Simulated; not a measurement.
# NaZn4As3, a composed functional: a self-consistent calculation at fixed positions

Program: an electronic-structure code (development build), plane waves with its own PAW datasets. The cell is a known structure type with other elements put in, at an estimated volume, with no exact symmetry. It was generated, and needn't be a real material.

## Input

Lengths are in Å, energies in eV and positions fractional. Keys for the starting density, mixing and convergence are left out.

```yaml
crystal:
  lattice:
    - [2.03785355, 3.69452002, -0.04913096]
    - [-2.08532431, 3.72192703, -0.0806032]
    - [0.09850414, -2.66892215, 11.63399519]
  atoms:
    - { symbol: Na, position: [0.502125, 0.503236, 0.499294] }
    - { symbol: Zn, position: [0.095904, 0.097005, 0.278908] }
    - { symbol: Zn, position: [0.918979, 0.900119, 0.724241] }
    - { symbol: Zn, position: [0.296926, 0.302975, 0.899797] }
    - { symbol: Zn, position: [0.704731, 0.687094, 0.097503] }
    - { symbol: As, position: [0.224657, 0.213685, 0.676936] }
    - { symbol: As, position: [0.771602, 0.783511, 0.321343] }
    - { symbol: As, position: [0.997814, 0.984807, 0.003778] }
kpoints:
  mp_grid: { grid: [5, 5, 2], shift: [0.0, 0.5, 0.0] }
magnetization:
  spin_polarized: false
scf:
  occupations: { method: gaussian, width: 0.1709 }
  lower_state_search: "off"
hamiltonian:
  pseudopotentials: { kind: paw }
  xc: { exchange: r2scan, correlation: pbe }
basis:
  ecutwfc: 500
```

## Result

- Free energy: -29383.6909 eV per cell, -3672.9614 eV per atom (its zero depends on the PAW datasets)
- Energy extrapolated to zero smearing: -29383.6909 eV per cell
- Valence electrons: 102
- k-points at the start of the run: 26
- Spin: not polarised

Electrons near each atom are the smooth valence density's integral over a sphere (radii in Å: Na 1.40, Zn 1.40, As 1.40). The spheres may overlap, only waves up to 11 Å⁻¹ are summed, and the values aren't ionic charges.

| Atom | Electrons |
|---|---|
| Na 1 | 8.17 |
| Zn 2 | 11.24 |
| Zn 3 | 11.22 |
| Zn 4 | 11.04 |
| Zn 5 | 11.06 |
| As 6 | 14.22 |
| As 7 | 14.24 |
| As 8 | 14.15 |

Long-wave Fourier components of the smooth valence density, as its integral over the cell times exp(-iG·r), in electrons:

| h k l | d, Å | Re | Im |
|---|---|---|---|
| 0 0 1 | 11.585 | 8.00 | -0.26 |
| 0 0 2 | 5.792 | -8.43 | -0.22 |
| 0 0 3 | 3.861 | 31.2 | -0.98 |
| 1 1 -1 | 3.699 | 16.4 | 1.30 |
| 1 1 0 | 3.600 | -10.3 | -0.08 |
| 0 1 0 | 3.592 | 17.4 | 1.21 |
| 0 1 -1 | 3.567 | -11.0 | 0.89 |
| 1 0 0 | 3.563 | 17.7 | -0.39 |
| 1 0 -1 | 3.513 | -10.6 | 0.10 |
| 1 1 -2 | 3.452 | 30.4 | 1.87 |
| 0 1 1 | 3.309 | 26.3 | 1.09 |
| 1 0 1 | 3.308 | 29.3 | 0.82 |
| 0 1 -2 | 3.252 | -17.2 | 0.97 |
| 1 1 1 | 3.225 | -15.2 | 1.73 |

This state isn't known to be the ground state.
